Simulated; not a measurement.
# Ag4As2K2NO7, PBE: a self-consistent calculation at fixed positions

Program: an electronic-structure code (development build), plane waves with its own PAW datasets. The cell is a crystal's, with a point defect. It was generated, and needn't be a real material.

## Input

Lengths are in Å, energies in eV and positions fractional. Keys for the starting density, mixing and convergence are left out.

```yaml
crystal:
  lattice:
    - [-5.892119, -0.049218, 6.966925]
    - [2.933778, -2.931528, 3.493739]
    - [2.975361, 2.965477, 3.487374]
  atoms:
    - { symbol: Ag, position: [0.363918, 0.886576, 0.874014] }
    - { symbol: Ag, position: [0.881003, 0.381103, 0.359994] }
    - { symbol: Ag, position: [0.125442, 0.642441, 0.608325] }
    - { symbol: Ag, position: [0.615015, 0.143885, 0.123925] }
    - { symbol: As, position: [0.998336, 0.986514, 0.988301] }
    - { symbol: As, position: [0.495292, 0.506342, 0.515376] }
    - { symbol: K, position: [0.242878, 0.273922, 0.242289] }
    - { symbol: K, position: [0.740756, 0.76599, 0.748633] }
    - { symbol: "N", position: [0.002385, 0.678307, 0.011893] }
    - { symbol: O, position: [0.523922, 0.171224, 0.500837] }
    - { symbol: O, position: [0.493826, 0.464879, 0.832314] }
    - { symbol: O, position: [0.978394, 0.98325, 0.314678] }
    - { symbol: O, position: [0.352727, 0.675613, 0.373667] }
    - { symbol: O, position: [0.85307, 0.191822, 0.836657] }
    - { symbol: O, position: [0.138864, 0.174773, 0.802114] }
    - { symbol: O, position: [0.651166, 0.644565, 0.329356] }
kpoints:
  mp_grid: { grid: [2, 4, 4], shift: [0.5, 0.0, 0.0] }
magnetization:
  spin_polarized: false
scf:
  occupations: { method: fermi_dirac }
  lower_state_search: "off"
hamiltonian:
  pseudopotentials: { kind: paw }
  xc: pbe
basis:
  ecutwfc: 420
```

## Result

- Free energy: -47499.1474 eV per cell, -2968.6967 eV per atom (its zero depends on the PAW datasets)
- Energy extrapolated to zero smearing: -47499.0705 eV per cell
- Valence electrons: 171
- k-points at the start of the run: 16
- Spin: not polarised

Electrons near each atom are the smooth valence density's integral over a sphere (radii in Å: Ag 1.40, As 1.40, K 1.40, N 1.02, O 0.95). The spheres may overlap, only waves up to 11 Å⁻¹ are summed, and the values aren't ionic charges.

| Atom | Electrons |
|---|---|
| Ag 1 | 17.87 |
| Ag 2 | 17.94 |
| Ag 3 | 17.95 |
| Ag 4 | 18.04 |
| As 5 | 16.91 |
| As 6 | 17.06 |
| K 7 | 7.87 |
| K 8 | 7.88 |
| N 9 | 5.05 |
| O 10 | 5.65 |
| O 11 | 5.82 |
| O 12 | 5.68 |
| O 13 | 5.89 |
| O 14 | 5.76 |
| O 15 | 5.73 |
| O 16 | 5.72 |

Long-wave Fourier components of the smooth valence density, as its integral over the cell times exp(-iG·r), in electrons:

| h k l | d, Å | Re | Im |
|---|---|---|---|
| 1 0 0 | 8.998 | -0.07 | -0.78 |
| 0 0 1 | 4.957 | -1.94 | 0.61 |
| 0 1 0 | 4.915 | -0.70 | -1.10 |
| 0 1 1 | 4.510 | 22.4 | -0.75 |
| 1 1 0 | 4.508 | 25.4 | 1.09 |
| 2 0 0 | 4.499 | 25.9 | -0.44 |
| 1 0 1 | 4.498 | 23.2 | 0.86 |
| 1 1 1 | 4.329 | 0.90 | 2.29 |
| 1 0 -1 | 4.200 | -15.0 | 2.19 |
| 1 -1 0 | 4.142 | -13.8 | -2.99 |
| 1 -1 -1 | 3.788 | 1.64 | -7.32 |
| 2 1 0 | 3.498 | -0.81 | -3.18 |
| 2 1 1 | 3.487 | -27.6 | -0.75 |
| 2 0 1 | 3.474 | 0.21 | 0.59 |

This state isn't known to be the ground state.
